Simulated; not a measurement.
# Br2Sn2Lu, a composed functional: a self-consistent calculation at fixed positions

Program: an electronic-structure code (development build), plane waves with its own PAW datasets. The cell is a known structure type with other elements put in, then strained and with its atoms displaced. It was generated, and needn't be a real material.

## Input

Lengths are in Å, energies in eV and positions fractional. Keys for the starting density, mixing and convergence are left out.

```yaml
crystal:
  lattice:
    - [0.04115, 4.713036, 0.071899]
    - [4.737067, 0.04115, -0.115052]
    - [2.527683, 2.290494, -5.749622]
  atoms:
    - { symbol: Br, position: [0.770817, 0.236121, 0.484972] }
    - { symbol: Br, position: [0.217266, 0.768274, 0.470514] }
    - { symbol: Sn, position: [0.399297, 0.321704, 0.258017] }
    - { symbol: Sn, position: [0.636094, 0.592282, 0.720328] }
    - { symbol: Lu, position: [0.994708, 0.982689, 0.002253] }
kpoints:
  mp_grid: { grid: [4, 4, 3], shift: [0.0, 0.0, 0.0] }
magnetization:
  spin_polarized: false
scf:
  occupations: { method: fermi_dirac }
  lower_state_search: "off"
hamiltonian:
  pseudopotentials: { kind: paw }
  xc: { exchange: r2scan, correlation: pbesol }
basis:
  ecutwfc: 500
```

## Result

- Free energy: -32445.8851 eV per cell, -6489.1770 eV per atom (its zero depends on the PAW datasets)
- Energy extrapolated to zero smearing: -32445.8564 eV per cell
- Valence electrons: 67
- k-points at the start of the run: 26
- Spin: not polarised

Electrons near each atom are the smooth valence density's integral over a sphere (radii in Å: Br 1.40, Sn 1.40, Lu 1.40). The spheres may overlap, only waves up to 11 Å⁻¹ are summed, and the values aren't ionic charges.

| Atom | Electrons |
|---|---|
| Br 1 | 6.36 |
| Br 2 | 6.40 |
| Sn 3 | 12.36 |
| Sn 4 | 12.26 |
| Lu 5 | 22.60 |

Long-wave Fourier components of the smooth valence density, as its integral over the cell times exp(-iG·r), in electrons:

| h k l | d, Å | Re | Im |
|---|---|---|---|
| 0 0 1 | 5.721 | 8.57 | -1.97 |
| 0 1 1 | 4.450 | 6.33 | -2.91 |
| 1 0 0 | 4.404 | 6.28 | 2.49 |
| 1 0 1 | 4.309 | 5.96 | 0.58 |
| 0 1 0 | 4.300 | 7.53 | -1.54 |
| 1 1 1 | 3.370 | 28.5 | 5.17 |
| 1 -1 0 | 3.308 | 27.6 | -8.13 |
| 0 1 2 | 3.043 | 29.6 | 6.61 |
| 1 0 -1 | 3.010 | 28.6 | -1.25 |
| 1 -1 -1 | 2.936 | 22.0 | -1.41 |
| 1 0 2 | 2.920 | 32.1 | 0.94 |
| 1 1 2 | 2.920 | 18.7 | 2.50 |
| 0 1 -1 | 2.901 | 28.6 | 4.70 |
| 1 1 0 | 2.888 | 21.5 | 2.47 |

This state isn't known to be the ground state.
